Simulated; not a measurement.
# Cu, r2SCAN: a self-consistent calculation at fixed positions

Program: an electronic-structure code (development build), plane waves with its own PAW datasets. The system is an isolated atom, molecule or cluster in a periodic box.

## Input

Lengths are in Å, energies in eV and positions fractional. Keys for the starting density, mixing and convergence are left out.

```yaml
crystal:
  lattice:
    - [8.815719, 0.0, 0.0]
    - [0.0, 10.466063, 0.0]
    - [0.0, 0.0, 9.192914]
  atoms:
    - { symbol: Cu, position: [0.035413, 0.58368, 0.691024] }
kpoints:
  mp_grid: { grid: [1, 1, 1], shift: [0.0, 0.0, 0.0] }
magnetization:
  spin_polarized: false
scf:
  occupations: { method: gaussian, width: 0.0127 }
  lower_state_search: "off"
hamiltonian:
  pseudopotentials: { kind: paw }
  xc: r2scan
basis:
  ecutwfc: 500
```

## Result

- Free energy: -6626.9108 eV per cell, -6626.9108 eV per atom (its zero depends on the PAW datasets)
- Energy extrapolated to zero smearing: -6626.9072 eV per cell
- Valence electrons: 19
- k-points at the start of the run: 1
- Spin: not polarised

Electrons near each atom are the smooth valence density's integral over a sphere (radii in Å: Cu 1.40). The spheres may overlap, only waves up to 11 Å⁻¹ are summed, and the values aren't ionic charges.

| Atom | Electrons |
|---|---|
| Cu 1 | 17.91 |

Long-wave Fourier components of the smooth valence density, as its integral over the cell times exp(-iG·r), in electrons:

| h k l | d, Å | Re | Im |
|---|---|---|---|
| 0 1 0 | 10.466 | -16.0 | 9.29 |
| 0 0 1 | 9.193 | -6.65 | 17.1 |
| 1 0 0 | 8.816 | 17.8 | -4.04 |
| 0 1 1 | 6.907 | -2.77 | -17.7 |
| 0 1 -1 | 6.907 | 14.0 | 11.2 |
| 1 1 0 | 6.742 | -13.1 | 12.1 |
| 1 -1 0 | 6.742 | -17.0 | -5.33 |
| 1 0 1 | 6.363 | -2.61 | 17.5 |
| 1 0 -1 | 6.363 | -9.91 | -14.7 |
| 1 1 1 | 5.437 | -6.39 | -16.1 |
| 1 1 -1 | 5.437 | 15.6 | 7.56 |
| 1 -1 1 | 5.437 | 10.8 | -13.5 |
| 1 -1 -1 | 5.437 | 1.16 | 17.3 |
| 0 2 0 | 5.233 | 8.53 | -14.9 |

This state isn't known to be the ground state.
